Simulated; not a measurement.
# Zn2CaSb2, r2SCAN: a self-consistent calculation at fixed positions

Program: an electronic-structure code (development build), plane waves with its own PAW datasets. The cell is strained, with displaced atoms. It was generated, and needn't be a real material.

## Input

Lengths are in Å, energies in eV and positions fractional. Keys for the starting density, mixing and convergence are left out.

```yaml
crystal:
  lattice:
    - [4.514454, -0.124533, -0.020391]
    - [-2.365076, 3.736725, 0.026117]
    - [-0.034271, 0.0309, 7.205477]
  atoms:
    - { symbol: Zn, position: [0.262839, 0.566833, 0.656081] }
    - { symbol: Zn, position: [0.644029, 0.376939, 0.347956] }
    - { symbol: Ca, position: [0.972156, 0.035664, 0.991163] }
    - { symbol: Sb, position: [0.367378, 0.645821, 0.216708] }
    - { symbol: Sb, position: [0.620982, 0.278423, 0.723711] }
kpoints:
  mp_grid: { grid: [5, 5, 3], shift: [0.0, 0.0, 0.0] }
magnetization:
  spin_polarized: false
scf:
  occupations: { method: fermi_dirac }
  lower_state_search: "off"
hamiltonian:
  pseudopotentials: { kind: paw }
  xc: r2scan
basis:
  ecutwfc: 500
```

## Result

- Free energy: -21472.6700 eV per cell, -4294.5340 eV per atom (its zero depends on the PAW datasets)
- Energy extrapolated to zero smearing: -21472.6614 eV per cell
- Valence electrons: 64
- k-points at the start of the run: 38
- Spin: not polarised

Electrons near each atom are the smooth valence density's integral over a sphere (radii in Å: Zn 1.40, Ca 1.40, Sb 1.40). The spheres may overlap, only waves up to 11 Å⁻¹ are summed, and the values aren't ionic charges.

| Atom | Electrons |
|---|---|
| Zn 1 | 11.31 |
| Zn 2 | 11.30 |
| Ca 3 | 8.58 |
| Sb 4 | 13.41 |
| Sb 5 | 13.39 |

Long-wave Fourier components of the smooth valence density, as its integral over the cell times exp(-iG·r), in electrons:

| h k l | d, Å | Re | Im |
|---|---|---|---|
| 0 0 1 | 7.205 | -3.29 | 0.69 |
| 1 -1 0 | 3.943 | -5.85 | 3.87 |
| 1 0 0 | 3.748 | -14.8 | -1.36 |
| 0 1 0 | 3.670 | -17.0 | -6.13 |
| 0 0 2 | 3.603 | -19.3 | -6.61 |
| 1 -1 -1 | 3.477 | 5.18 | 11.5 |
| 1 -1 1 | 3.441 | 11.7 | 1.23 |
| 1 0 -1 | 3.329 | 9.85 | -4.33 |
| 1 0 1 | 3.321 | 8.69 | 3.02 |
| 0 1 1 | 3.281 | 21.8 | 6.15 |
| 0 1 -1 | 3.259 | 4.17 | 0.53 |
| 1 -1 -2 | 2.676 | -3.70 | -3.31 |
| 1 -1 2 | 2.644 | 26.3 | 4.98 |
| 1 0 -2 | 2.601 | 30.4 | 1.38 |

This state isn't known to be the ground state.
